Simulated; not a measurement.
# Ca4Sn4Pt4, a composed functional: a self-consistent calculation at fixed positions

Program: an electronic-structure code (development build), plane waves with its own PAW datasets. The cell is a known structure type with other elements put in, at an estimated volume. It was generated, and needn't be a real material.

## Input

Lengths are in Å, energies in eV and positions fractional. Keys for the starting density, mixing and convergence are left out.

```yaml
crystal:
  lattice:
    - [7.417284, 0.0, 0.0]
    - [0.0, 4.572822, 0.0]
    - [0.0, 0.0, 7.84163]
  atoms:
    - { symbol: Ca, position: [0.0088, 0.25, 0.6911] }
    - { symbol: Ca, position: [0.4912, 0.75, 0.1911] }
    - { symbol: Ca, position: [0.5088, 0.25, 0.8089] }
    - { symbol: Ca, position: [0.9912, 0.75, 0.3089] }
    - { symbol: Sn, position: [0.1704, 0.25, 0.0788] }
    - { symbol: Sn, position: [0.3296, 0.75, 0.5788] }
    - { symbol: Sn, position: [0.6704, 0.25, 0.4212] }
    - { symbol: Sn, position: [0.8296, 0.75, 0.9212] }
    - { symbol: Pt, position: [0.2983, 0.25, 0.4014] }
    - { symbol: Pt, position: [0.2017, 0.75, 0.9014] }
    - { symbol: Pt, position: [0.7983, 0.25, 0.0986] }
    - { symbol: Pt, position: [0.7017, 0.75, 0.5986] }
kpoints:
  mp_grid: { grid: [3, 4, 3], shift: [0.0, 0.0, 0.5] }
magnetization:
  spin_polarized: false
scf:
  occupations: { method: gaussian, width: 0.0691 }
  lower_state_search: "off"
hamiltonian:
  pseudopotentials: { kind: paw }
  xc: { exchange: r2scan, correlation: pbesol }
basis:
  ecutwfc: 500
```

## Result

- Free energy: -81704.2859 eV per cell, -6808.6905 eV per atom (its zero depends on the PAW datasets)
- Energy extrapolated to zero smearing: -81704.2776 eV per cell
- Valence electrons: 168
- k-points at the start of the run: 12
- Spin: not polarised

Electrons near each atom are the smooth valence density's integral over a sphere (radii in Å: Ca 1.40, Sn 1.40, Pt 1.40). The spheres may overlap, only waves up to 11 Å⁻¹ are summed, and the values aren't ionic charges.

| Atom | Electrons |
|---|---|
| Ca 1 | 8.44 |
| Ca 2 | 8.44 |
| Ca 3 | 8.44 |
| Ca 4 | 8.44 |
| Sn 5 | 12.42 |
| Sn 6 | 12.42 |
| Sn 7 | 12.42 |
| Sn 8 | 12.42 |
| Pt 9 | 17.12 |
| Pt 10 | 17.12 |
| Pt 11 | 17.12 |
| Pt 12 | 17.12 |

Long-wave Fourier components of the smooth valence density, as its integral over the cell times exp(-iG·r), in electrons:

| h k l | d, Å | Re | Im |
|---|---|---|---|
| 1 0 1 | 5.389 | 22.9 | 0.00 |
| 1 0 -1 | 5.389 | 22.9 | 0.00 |
| 0 1 1 | 3.950 | -24.7 | 0.00 |
| 0 1 -1 | 3.950 | 24.7 | 0.00 |
| 0 0 2 | 3.921 | 19.0 | 0.00 |
| 2 0 0 | 3.709 | -37.4 | 0.00 |
| 1 1 1 | 3.487 | 10.6 | 0.00 |
| 1 1 -1 | 3.487 | 10.6 | 0.00 |
| 1 -1 1 | 3.487 | -10.6 | 0.00 |
| 1 -1 -1 | 3.487 | -10.6 | 0.00 |
| 1 0 2 | 3.466 | 16.8 | 0.00 |
| 1 0 -2 | 3.466 | -16.8 | 0.00 |
| 2 0 1 | 3.353 | 4.14 | 0.00 |
| 2 0 -1 | 3.353 | -4.14 | 0.00 |

This state isn't known to be the ground state.
